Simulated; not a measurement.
# S6Tl3Sn2, PBE: a self-consistent calculation at fixed positions

Program: an electronic-structure code (development build), plane waves with its own PAW datasets. The cell is a crystal's, with a point defect. It was generated, and needn't be a real material.

## Input

Lengths are in Å, energies in eV and positions fractional. Keys for the starting density, mixing and convergence are left out.

```yaml
crystal:
  lattice:
    - [-0.023371, 3.863039, -0.00203]
    - [11.398432, -2.001733, 0.111716]
    - [0.443321, 0.000729, -7.323981]
  atoms:
    - { symbol: S, position: [0.112224, 0.16083, 0.95098] }
    - { symbol: S, position: [0.970885, 0.819937, 0.011112] }
    - { symbol: Tl, position: [0.498573, 0.998721, 0.750805] }
    - { symbol: Tl, position: [0.441065, 0.969801, 0.244853] }
    - { symbol: Tl, position: [0.32173, 0.677528, 0.789346] }
    - { symbol: Sn, position: [0.104068, 0.301043, 0.678226] }
    - { symbol: Sn, position: [0.872178, 0.697408, 0.283756] }
    - { symbol: S, position: [0.132605, 0.190294, 0.502075] }
    - { symbol: S, position: [0.912298, 0.807767, 0.538559] }
    - { symbol: S, position: [0.78301, 0.448166, 0.708703] }
    - { symbol: S, position: [0.281947, 0.573313, 0.261259] }
kpoints:
  mp_grid: { grid: [5, 2, 3], shift: [0.5, 0.5, 0.0] }
magnetization:
  spin_polarized: false
scf:
  occupations: { method: fermi_dirac }
  lower_state_search: "off"
hamiltonian:
  pseudopotentials: { kind: paw }
  xc: pbe
basis:
  ecutwfc: 420
```

## Result

- Free energy: -51792.4433 eV per cell, -4708.4039 eV per atom (its zero depends on the PAW datasets)
- Energy extrapolated to zero smearing: -51792.3475 eV per cell
- Valence electrons: 103
- k-points at the start of the run: 15
- Spin: not polarised

Electrons near each atom are the smooth valence density's integral over a sphere (radii in Å: S 1.32, Tl 1.40, Sn 1.40). The spheres may overlap, only waves up to 11 Å⁻¹ are summed, and the values aren't ionic charges.

| Atom | Electrons |
|---|---|
| S 1 | 5.12 |
| S 2 | 5.31 |
| Tl 3 | 11.16 |
| Tl 4 | 11.15 |
| Tl 5 | 11.17 |
| Sn 6 | 12.93 |
| Sn 7 | 12.50 |
| S 8 | 5.88 |
| S 9 | 5.32 |
| S 10 | 5.29 |
| S 11 | 5.34 |

Long-wave Fourier components of the smooth valence density, as its integral over the cell times exp(-iG·r), in electrons:

| h k l | d, Å | Re | Im |
|---|---|---|---|
| 0 1 0 | 11.372 | 9.49 | 14.4 |
| 0 0 1 | 7.328 | -6.59 | 12.5 |
| 0 1 1 | 6.307 | 22.2 | 2.79 |
| 0 1 -1 | 6.022 | -13.4 | 8.78 |
| 0 2 0 | 5.686 | -10.2 | -6.04 |
| 0 2 1 | 4.607 | -1.33 | -8.60 |
| 0 2 -1 | 4.386 | 11.1 | 1.04 |
| 1 -1 0 | 3.816 | -5.67 | 3.40 |
| 1 0 0 | 3.801 | 5.98 | -12.2 |
| 0 3 0 | 3.791 | 23.4 | 2.39 |
| 0 0 2 | 3.664 | -31.4 | -1.50 |
| 0 1 2 | 3.540 | -8.56 | -10.3 |
| 1 -2 0 | 3.459 | -22.9 | 0.81 |
| 0 3 1 | 3.439 | -0.11 | 3.13 |

This state isn't known to be the ground state.
